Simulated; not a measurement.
# La4B24, a composed functional: a self-consistent calculation at fixed positions

Program: an electronic-structure code (development build), plane waves with its own PAW datasets. The cell is strained, with displaced atoms. It was generated, and needn't be a real material.

## Input

Lengths are in Å, energies in eV and positions fractional. Keys for the starting density, mixing and convergence are left out.

```yaml
crystal:
  lattice:
    - [4.336698, -0.015738, -4.399161]
    - [-0.105926, 8.606827, -0.07445]
    - [4.046237, -0.090188, 4.108699]
  atoms:
    - { symbol: La, position: [0.994948, 0.010097, 0.997438] }
    - { symbol: La, position: [0.992296, 0.495473, 0.986809] }
    - { symbol: La, position: [0.496146, 0.023036, 0.499415] }
    - { symbol: La, position: [0.518491, 0.50325, 0.480087] }
    - { symbol: B, position: [0.358616, 0.258211, 0.839443] }
    - { symbol: B, position: [0.312892, 0.761828, 0.856212] }
    - { symbol: B, position: [0.84941, 0.253205, 0.325864] }
    - { symbol: B, position: [0.860892, 0.75488, 0.354542] }
    - { symbol: B, position: [0.994822, 0.084976, 0.506812] }
    - { symbol: B, position: [0.022729, 0.602666, 0.477927] }
    - { symbol: B, position: [0.484813, 0.096281, 0.005403] }
    - { symbol: B, position: [0.49469, 0.58916, 0.019297] }
    - { symbol: B, position: [0.133754, 0.238752, 0.66733] }
    - { symbol: B, position: [0.17524, 0.743309, 0.627069] }
    - { symbol: B, position: [0.661183, 0.258183, 0.170503] }
    - { symbol: B, position: [0.668222, 0.754518, 0.150958] }
    - { symbol: B, position: [0.004356, 0.396709, 0.526772] }
    - { symbol: B, position: [0.984362, 0.903832, 0.505425] }
    - { symbol: B, position: [0.498415, 0.405564, 0.023062] }
    - { symbol: B, position: [0.512318, 0.899848, 0.005345] }
    - { symbol: B, position: [0.140448, 0.245631, 0.324857] }
    - { symbol: B, position: [0.15636, 0.738371, 0.365641] }
    - { symbol: B, position: [0.646199, 0.239258, 0.852381] }
    - { symbol: B, position: [0.649472, 0.753089, 0.855684] }
    - { symbol: B, position: [0.330416, 0.246412, 0.159053] }
    - { symbol: B, position: [0.357506, 0.758586, 0.140211] }
    - { symbol: B, position: [0.8722, 0.245473, 0.66064] }
    - { symbol: B, position: [0.863532, 0.740049, 0.669633] }
kpoints:
  mp_grid: { grid: [3, 2, 3], shift: [0.5, 0.5, 0.5] }
magnetization:
  spin_polarized: false
scf:
  occupations: { method: cold, width: 0.0568 }
  lower_state_search: "off"
hamiltonian:
  pseudopotentials: { kind: paw }
  xc: { exchange: { b88: 0.27, rpw86: 0.73 }, correlation: pbe }
basis:
  ecutwfc: 420
```

## Result

- Free energy: -28993.6991 eV per cell, -1035.4893 eV per atom (its zero depends on the PAW datasets)
- Energy extrapolated to zero smearing: -28993.6991 eV per cell
- Valence electrons: 116
- k-points at the start of the run: 9
- Spin: not polarised

Electrons near each atom are the smooth valence density's integral over a sphere (radii in Å: La 1.40, B 1.15). The spheres may overlap, only waves up to 11 Å⁻¹ are summed, and the values aren't ionic charges.

| Atom | Electrons |
|---|---|
| La 1 | 8.19 |
| La 2 | 8.18 |
| La 3 | 8.17 |
| La 4 | 8.18 |
| B 5 | 3.33 |
| B 6 | 3.33 |
| B 7 | 3.48 |
| B 8 | 3.49 |
| B 9 | 3.38 |
| B 10 | 3.51 |
| B 11 | 3.26 |
| B 12 | 3.25 |
| B 13 | 3.51 |
| B 14 | 3.73 |
| B 15 | 3.48 |
| B 16 | 3.39 |
| B 17 | 3.26 |
| B 18 | 3.43 |
| B 19 | 3.38 |
| B 20 | 3.44 |
| B 21 | 3.38 |
| B 22 | 3.70 |
| B 23 | 3.24 |
| B 24 | 3.30 |
| B 25 | 3.40 |
| B 26 | 3.40 |
| B 27 | 3.50 |
| B 28 | 3.21 |

Long-wave Fourier components of the smooth valence density, as its integral over the cell times exp(-iG·r), in electrons:

| h k l | d, Å | Re | Im |
|---|---|---|---|
| 0 1 0 | 8.604 | 0.35 | -1.93 |
| 1 0 0 | 6.177 | 1.41 | 0.63 |
| 0 0 1 | 5.764 | 0.54 | -1.06 |
| 1 -1 0 | 5.031 | -0.21 | -0.71 |
| 1 1 0 | 5.005 | 0.56 | -0.54 |
| 0 1 -1 | 4.858 | 0.05 | -1.47 |
| 0 1 1 | 4.723 | 0.03 | 0.60 |
| 0 2 0 | 4.302 | -2.25 | -2.62 |
| 1 0 -1 | 4.246 | -2.54 | -2.02 |
| 1 0 1 | 4.183 | -1.54 | 2.79 |
| 1 1 -1 | 3.836 | -0.99 | -0.35 |
| 1 -1 1 | 3.801 | 0.42 | 0.59 |
| 1 -1 -1 | 3.780 | 0.82 | 3.31 |
| 1 1 1 | 3.724 | -0.95 | -2.77 |

This state isn't known to be the ground state.
